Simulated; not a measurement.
# As4YLi, PBEsol: a self-consistent calculation at fixed positions

Program: an electronic-structure code (development build), plane waves with its own PAW datasets. The cell is a known structure type with other elements put in, at an estimated volume. It was generated, and needn't be a real material.

## Input

Lengths are in Å, energies in eV and positions fractional. Keys for the starting density, mixing and convergence are left out.

```yaml
crystal:
  lattice:
    - [4.539269, 0.0, 0.0]
    - [-2.269635, 3.931124, 0.0]
    - [0.0, 0.0, 7.225733]
  atoms:
    - { symbol: As, position: [0.6667, 0.3333, 0.22249] }
    - { symbol: As, position: [0.6666, 0.3333, 0.77751] }
    - { symbol: As, position: [0.3333, 0.6667, 0.30839] }
    - { symbol: As, position: [0.3334, 0.6667, 0.69161] }
    - { symbol: "Y", position: [0.0, 0.0, 0.0] }
    - { symbol: Li, position: [0.0, 0.0, 0.5] }
kpoints:
  mp_grid: { grid: [5, 5, 3], shift: [0.0, 0.0, 0.5] }
magnetization:
  spin_polarized: false
scf:
  occupations: { method: methfessel_paxton, width: 0.0262 }
  lower_state_search: "off"
hamiltonian:
  pseudopotentials: { kind: paw }
  xc: pbesol
basis:
  ecutwfc: 420
```

## Result

- Free energy: -23251.7906 eV per cell, -3875.2984 eV per atom (its zero depends on the PAW datasets)
- Energy extrapolated to zero smearing: -23251.7906 eV per cell
- Valence electrons: 74
- k-points at the start of the run: 24
- Spin: not polarised

Electrons near each atom are the smooth valence density's integral over a sphere (radii in Å: As 1.40, Y 1.40, Li 1.40). The spheres may overlap, only waves up to 11 Å⁻¹ are summed, and the values aren't ionic charges.

| Atom | Electrons |
|---|---|
| As 1 | 14.00 |
| As 2 | 14.00 |
| As 3 | 13.90 |
| As 4 | 13.90 |
| Y 5 | 8.81 |
| Li 6 | 2.51 |

Long-wave Fourier components of the smooth valence density, as its integral over the cell times exp(-iG·r), in electrons:

| h k l | d, Å | Re | Im |
|---|---|---|---|
| 0 0 1 | 7.226 | 1.56 | 0.00 |
| 0 1 0 | 3.931 | -14.5 | -0.11 |
| 1 0 0 | 3.931 | -14.5 | 0.11 |
| 1 -1 0 | 3.931 | -14.5 | -0.11 |
| 0 0 2 | 3.613 | -29.3 | 0.00 |
| 0 1 1 | 3.453 | 6.09 | -9.99 |
| 0 1 -1 | 3.453 | 6.09 | -9.99 |
| 1 0 1 | 3.453 | 6.09 | 9.98 |
| 1 0 -1 | 3.453 | 6.09 | 10.0 |
| 1 -1 1 | 3.453 | 6.09 | -9.98 |
| 1 -1 -1 | 3.453 | 6.09 | -10.0 |
| 0 1 2 | 2.660 | 21.6 | 3.15 |
| 0 1 -2 | 2.660 | 21.6 | 3.15 |
| 1 0 2 | 2.660 | 21.6 | -3.14 |

This state isn't known to be the ground state.
